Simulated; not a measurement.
# Al4Tb2Ge2Ni, PBE: a self-consistent calculation at fixed positions

Program: an electronic-structure code (development build), plane waves with its own PAW datasets. The cell is strained, with displaced atoms. It was generated, and needn't be a real material.

## Input

Lengths are in Å, energies in eV and positions fractional. Keys for the starting density, mixing and convergence are left out.

```yaml
crystal:
  lattice:
    - [0.032422, 4.078126, -0.022531]
    - [4.075944, 0.032422, 0.003311]
    - [2.046438, 2.107979, -9.577117]
  atoms:
    - { symbol: Al, position: [0.073624, 0.558244, 0.85838] }
    - { symbol: Al, position: [0.560689, 0.051695, 0.882469] }
    - { symbol: Al, position: [0.932358, 0.414838, 0.142114] }
    - { symbol: Al, position: [0.456384, 0.911514, 0.123039] }
    - { symbol: Tb, position: [0.190824, 0.16141, 0.629653] }
    - { symbol: Tb, position: [0.834754, 0.814044, 0.37083] }
    - { symbol: Ge, position: [0.341582, 0.350642, 0.327005] }
    - { symbol: Ge, position: [0.653116, 0.642781, 0.681926] }
    - { symbol: Ni, position: [0.019118, 0.998281, 0.010953] }
kpoints:
  mp_grid: { grid: [5, 5, 2], shift: [0.0, 0.0, 0.5] }
magnetization:
  spin_polarized: false
scf:
  occupations: { method: fermi_dirac, width: 0.0707 }
  lower_state_search: "off"
hamiltonian:
  pseudopotentials: { kind: paw }
  xc: pbe
basis:
  ecutwfc: 420
```

## Result

- Free energy: -36461.6871 eV per cell, -4051.2986 eV per atom (its zero depends on the PAW datasets)
- Energy extrapolated to zero smearing: -36461.1824 eV per cell
- Valence electrons: 96
- k-points at the start of the run: 25
- Spin: not polarised

Electrons near each atom are the smooth valence density's integral over a sphere (radii in Å: Al 1.40, Tb 1.40, Ge 1.40, Ni 1.38). The spheres may overlap, only waves up to 11 Å⁻¹ are summed, and the values aren't ionic charges.

| Atom | Electrons |
|---|---|
| Al 1 | 2.30 |
| Al 2 | 2.40 |
| Al 3 | 2.34 |
| Al 4 | 2.47 |
| Tb 5 | 17.00 |
| Tb 6 | 17.00 |
| Ge 7 | 13.16 |
| Ge 8 | 13.16 |
| Ni 9 | 18.31 |

Long-wave Fourier components of the smooth valence density, as its integral over the cell times exp(-iG·r), in electrons:

| h k l | d, Å | Re | Im |
|---|---|---|---|
| 0 0 1 | 9.567 | -12.0 | -0.92 |
| 0 0 2 | 4.784 | -0.83 | -1.39 |
| 1 0 1 | 3.997 | 13.8 | -3.47 |
| 0 1 0 | 3.988 | 14.7 | 0.94 |
| 0 1 1 | 3.985 | 14.7 | -0.08 |
| 1 0 0 | 3.979 | 14.9 | -2.96 |
| 1 0 2 | 3.453 | 11.1 | -2.53 |
| 0 1 -1 | 3.437 | 10.7 | 0.26 |
| 0 1 2 | 3.432 | 12.4 | -4.32 |
| 1 0 -1 | 3.418 | 10.4 | 2.13 |
| 0 0 3 | 3.189 | 50.2 | -4.61 |
| 1 1 1 | 2.906 | 52.8 | -2.43 |
| 1 -1 0 | 2.860 | 52.4 | -5.08 |
| 1 0 3 | 2.806 | 25.2 | -5.50 |

This state isn't known to be the ground state.
